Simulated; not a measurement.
# Li2Ba4Ru2O12, PBE: a self-consistent calculation at fixed positions

Program: an electronic-structure code (development build), plane waves with its own PAW datasets. The cell is a slab in vacuum. It was generated, and needn't be a real material.

## Input

Lengths are in Å, energies in eV and positions fractional. Keys for the starting density, mixing and convergence are left out.

```yaml
crystal:
  lattice:
    - [5.811013, 0.0, 0.0]
    - [-2.896384, 5.031237, 0.0]
    - [0.0, 0.0, 23.54546926]
  atoms:
    - { symbol: Li, position: [0.488341, 0.533438, 0.32512078] }
    - { symbol: Li, position: [0.115635, 0.889318, 0.53504778] }
    - { symbol: Ba, position: [0.447412, 0.56781, 0.47667648] }
    - { symbol: Ba, position: [0.135644, 0.902896, 0.67487922] }
    - { symbol: Ba, position: [0.082632, 0.878841, 0.39117191] }
    - { symbol: Ba, position: [0.829428, 0.229423, 0.57858137] }
    - { symbol: Ru, position: [0.83703, 0.209797, 0.42729526] }
    - { symbol: Ru, position: [0.445989, 0.526744, 0.62852683] }
    - { symbol: O, position: [0.090179, 0.341002, 0.36873509] }
    - { symbol: O, position: [0.802596, 0.723387, 0.57922397] }
    - { symbol: O, position: [0.944241, 0.508698, 0.46703282] }
    - { symbol: O, position: [0.612341, 0.857554, 0.66595261] }
    - { symbol: O, position: [0.502538, 0.083323, 0.48662419] }
    - { symbol: O, position: [0.116095, 0.332098, 0.67194052] }
    - { symbol: O, position: [0.628186, 0.909761, 0.37530995] }
    - { symbol: O, position: [0.285591, 0.240308, 0.5872102] }
    - { symbol: O, position: [0.944108, 0.043062, 0.47284049] }
    - { symbol: O, position: [0.598656, 0.348144, 0.67144446] }
    - { symbol: O, position: [0.586052, 0.308809, 0.38235109] }
    - { symbol: O, position: [0.272179, 0.720605, 0.58810043] }
kpoints:
  mp_grid: { grid: [4, 4, 1], shift: [0.0, 0.5, 0.0] }
magnetization:
  spin_polarized: false
scf:
  occupations: { method: fermi_dirac }
hamiltonian:
  pseudopotentials: { kind: paw }
  xc: pbe
basis:
  ecutwfc: 420
```

## Result

- Free energy: -42776.0218 eV per cell, -2138.8011 eV per atom (its zero depends on the PAW datasets)
- Energy extrapolated to zero smearing: -42775.8070 eV per cell
- Valence electrons: 150
- k-points at the start of the run: 8
- Spin: not polarised

Electrons near each atom are the smooth valence density's integral over a sphere (radii in Å: Li 1.40, Ba 1.40, Ru 1.40, O 0.95). The spheres may overlap, only waves up to 11 Å⁻¹ are summed, and the values aren't ionic charges.

| Atom | Electrons |
|---|---|
| Li 1 | 2.54 |
| Li 2 | 3.31 |
| Ba 3 | 7.37 |
| Ba 4 | 7.40 |
| Ba 5 | 7.45 |
| Ba 6 | 7.42 |
| Ru 7 | 16.38 |
| Ru 8 | 16.11 |
| O 9 | 5.60 |
| O 10 | 5.57 |
| O 11 | 5.70 |
| O 12 | 5.56 |
| O 13 | 5.52 |
| O 14 | 5.57 |
| O 15 | 5.56 |
| O 16 | 5.76 |
| O 17 | 5.77 |
| O 18 | 5.54 |
| O 19 | 5.54 |
| O 20 | 5.58 |

Long-wave Fourier components of the smooth valence density, as its integral over the cell times exp(-iG·r), in electrons:

| h k l | d, Å | Re | Im |
|---|---|---|---|
| 0 0 1 | 23.546 | -114 | 17.7 |
| 0 0 2 | 11.773 | 36.1 | -13.0 |
| 0 0 3 | 7.848 | 27.2 | -10.4 |
| 0 0 4 | 5.886 | -41.7 | 27.9 |
| 1 0 0 | 5.036 | -3.08 | 5.90 |
| 0 1 0 | 5.031 | -4.68 | -14.4 |
| 1 -1 0 | 5.028 | 5.27 | 16.1 |
| 1 0 1 | 4.925 | 10.8 | -16.9 |
| 1 0 -1 | 4.925 | -11.4 | 2.47 |
| 0 1 1 | 4.920 | -5.19 | 3.81 |
| 0 1 -1 | 4.920 | 9.43 | 20.2 |
| 1 -1 1 | 4.917 | 0.97 | -0.83 |
| 1 -1 -1 | 4.917 | -2.54 | -24.9 |
| 0 0 5 | 4.709 | 20.4 | -23.6 |

This state isn't known to be the ground state.
